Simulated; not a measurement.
# NiO3Ca2, a composed functional: a self-consistent calculation at fixed positions

Program: an electronic-structure code (development build), plane waves with its own PAW datasets. The cell is a known structure type with other elements put in, then strained and with its atoms displaced. It was generated, and needn't be a real material.

## Input

Lengths are in Å, energies in eV and positions fractional. Keys for the starting density, mixing and convergence are left out.

```yaml
crystal:
  lattice:
    - [2.393849, 2.259155, -0.014626]
    - [2.3685, -2.232273, -0.010137]
    - [1.567633, 0.019109, -10.714748]
  atoms:
    - { symbol: Ni, position: [0.776148, 0.749588, 0.493152], spin: 2.0 }
    - { symbol: O, position: [0.191312, 0.135878, 0.499396] }
    - { symbol: O, position: [0.89762, 0.816956, 0.312088] }
    - { symbol: Ca, position: [0.304144, 0.306011, 0.280907] }
    - { symbol: Ca, position: [0.245643, 0.152283, 0.720408] }
    - { symbol: O, position: [0.720466, 0.721102, 0.675883] }
kpoints:
  mp_grid: { grid: [6, 6, 2], shift: [0, 0, 0] }
magnetization:
  spin_polarized: true
scf:
  occupations: { method: fermi_dirac }
hamiltonian:
  pseudopotentials: { kind: paw }
  xc:
    exchange: pbe
    correlation: pbe
    exx: { coeff: 0.329, omega: 0.206 }
basis:
  ecutwfc: 420
```

## Result

- Free energy: -11179.1058 eV per cell, -1863.1843 eV per atom (its zero depends on the PAW datasets)
- Energy extrapolated to zero smearing: -11179.0966 eV per cell
- Valence electrons: 56
- k-points at the start of the run: 40
- Spin: collinear
- Total spin moment of the cell: about 2.0 μB

Electrons near each atom are the smooth valence density's integral over a sphere (radii in Å: Ni 1.38, O 0.95, Ca 1.40). The spheres may overlap, only waves up to 11 Å⁻¹ are summed, and the values aren't ionic charges. The spin moments are the program's own, from other spheres that don't overlap.

| Atom | Electrons | Spin moment, μB |
|---|---|---|
| Ni 1 | 17.64 | 1.65 |
| O 2 | 5.68 | 0.12 |
| O 3 | 5.78 | 0.01 |
| Ca 4 | 8.80 | 0.00 |
| Ca 5 | 8.65 | 0.00 |
| O 6 | 5.74 | 0.00 |

Long-wave Fourier components of the smooth valence density, as its integral over the cell times exp(-iG·r), in electrons:

| h k l | d, Å | Re | Im |
|---|---|---|---|
| 0 0 1 | 10.706 | -32.1 | -0.96 |
| 0 0 2 | 5.353 | -0.63 | 0.96 |
| 0 0 3 | 3.569 | -2.56 | -0.90 |
| 1 0 0 | 3.268 | 5.20 | 5.27 |
| 0 1 0 | 3.232 | 5.63 | 8.97 |
| 1 0 1 | 3.222 | -5.39 | -12.6 |
| 0 1 1 | 3.185 | -4.00 | -9.23 |
| 1 0 -1 | 3.037 | -3.91 | -7.58 |
| 0 1 -1 | 3.011 | -3.32 | -14.2 |
| 1 0 2 | 2.930 | 3.81 | 16.8 |
| 0 1 2 | 2.900 | 0.79 | 13.2 |
| 0 0 4 | 2.677 | 23.3 | 1.96 |
| 1 0 -2 | 2.667 | 2.63 | 11.0 |
| 0 1 -2 | 2.651 | 1.00 | 12.4 |

This state isn't known to be the ground state.
